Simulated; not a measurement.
# Ti2Cl6Rb2, PBE: a self-consistent calculation at fixed positions

Program: an electronic-structure code (development build), plane waves with its own PAW datasets. The cell is a known structure type with other elements put in, at an estimated volume. It was generated, and needn't be a real material.

## Input

Lengths are in Å, energies in eV and positions fractional. Keys for the starting density, mixing and convergence are left out.

```yaml
crystal:
  lattice:
    - [5.0951068, 0.0, 0.0]
    - [0.0, 5.0951068, 0.0]
    - [0.0, 0.0, 10.19021361]
  symmetry: { detect: false, time_reversal: true }
  atoms:
    - { symbol: Ti, position: [0.0, 0.0, 0.0], spin: 2.0 }
    - { symbol: Ti, position: [0.0, 0.0, 0.5], spin: -2.0 }
    - { symbol: Cl, position: [0.5, 0.0, 0.0] }
    - { symbol: Cl, position: [0.5, 0.0, 0.5] }
    - { symbol: Cl, position: [0.0, 0.5, 0.0] }
    - { symbol: Cl, position: [0.0, 0.5, 0.5] }
    - { symbol: Cl, position: [0.0, 0.0, 0.25] }
    - { symbol: Cl, position: [0.0, 0.0, 0.75] }
    - { symbol: Rb, position: [0.5, 0.5, 0.25] }
    - { symbol: Rb, position: [0.5, 0.5, 0.75] }
kpoints:
  mp_grid: { grid: [4, 4, 2], shift: [0.5, 0.5, 0.0] }
magnetization:
  spin_polarized: true
scf:
  occupations: { method: gaussian, width: 0.0344 }
hamiltonian:
  pseudopotentials: { kind: paw }
  xc: pbe
basis:
  ecutwfc: 420
```

## Result

- Free energy: -18027.0909 eV per cell, -1802.7091 eV per atom (its zero depends on the PAW datasets)
- Energy extrapolated to zero smearing: -18027.0889 eV per cell
- Valence electrons: 84
- k-points at the start of the run: 16
- Spin: collinear
- Total spin moment of the cell: about 0.0 μB

Electrons near each atom are the smooth valence density's integral over a sphere (radii in Å: Ti 1.40, Cl 1.28, Rb 1.40). The spheres may overlap, only waves up to 11 Å⁻¹ are summed, and the values aren't ionic charges. The spin moments are the program's own, from other spheres that don't overlap.

| Atom | Electrons | Spin moment, μB |
|---|---|---|
| Ti 1 | 10.73 | 1.47 |
| Ti 2 | 10.73 | -1.47 |
| Cl 3 | 6.26 | 0.01 |
| Cl 4 | 6.26 | -0.01 |
| Cl 5 | 6.26 | 0.01 |
| Cl 6 | 6.26 | -0.01 |
| Cl 7 | 6.26 | 0.00 |
| Cl 8 | 6.26 | 0.00 |
| Rb 9 | 7.43 | 0.00 |
| Rb 10 | 7.43 | 0.00 |

Long-wave Fourier components of the smooth valence density, as the integral over the cell of the density times exp(-iG·r), in electrons:

| h k l | d, Å | Re | Im |
|---|---|---|---|
| 0 0 2 | 5.095 | 17.5 | 0.00 |
| 0 1 0 | 5.095 | 17.5 | 0.00 |
| 1 0 0 | 5.095 | 17.5 | 0.00 |
| 0 1 2 | 3.603 | 17.8 | 0.00 |
| 0 1 -2 | 3.603 | 17.8 | 0.00 |
| 1 0 2 | 3.603 | 17.8 | 0.00 |
| 1 0 -2 | 3.603 | 17.8 | 0.00 |
| 1 1 0 | 3.603 | 17.8 | 0.00 |
| 1 -1 0 | 3.603 | 17.8 | 0.00 |
| 1 1 1 | 3.397 | 0.03 | 0.00 |
| 1 1 -1 | 3.397 | 0.03 | 0.00 |
| 1 -1 1 | 3.397 | -0.03 | 0.00 |
| 1 -1 -1 | 3.397 | -0.03 | 0.00 |
| 1 1 2 | 2.942 | -14.3 | 0.00 |

This state isn't known to be the ground state.
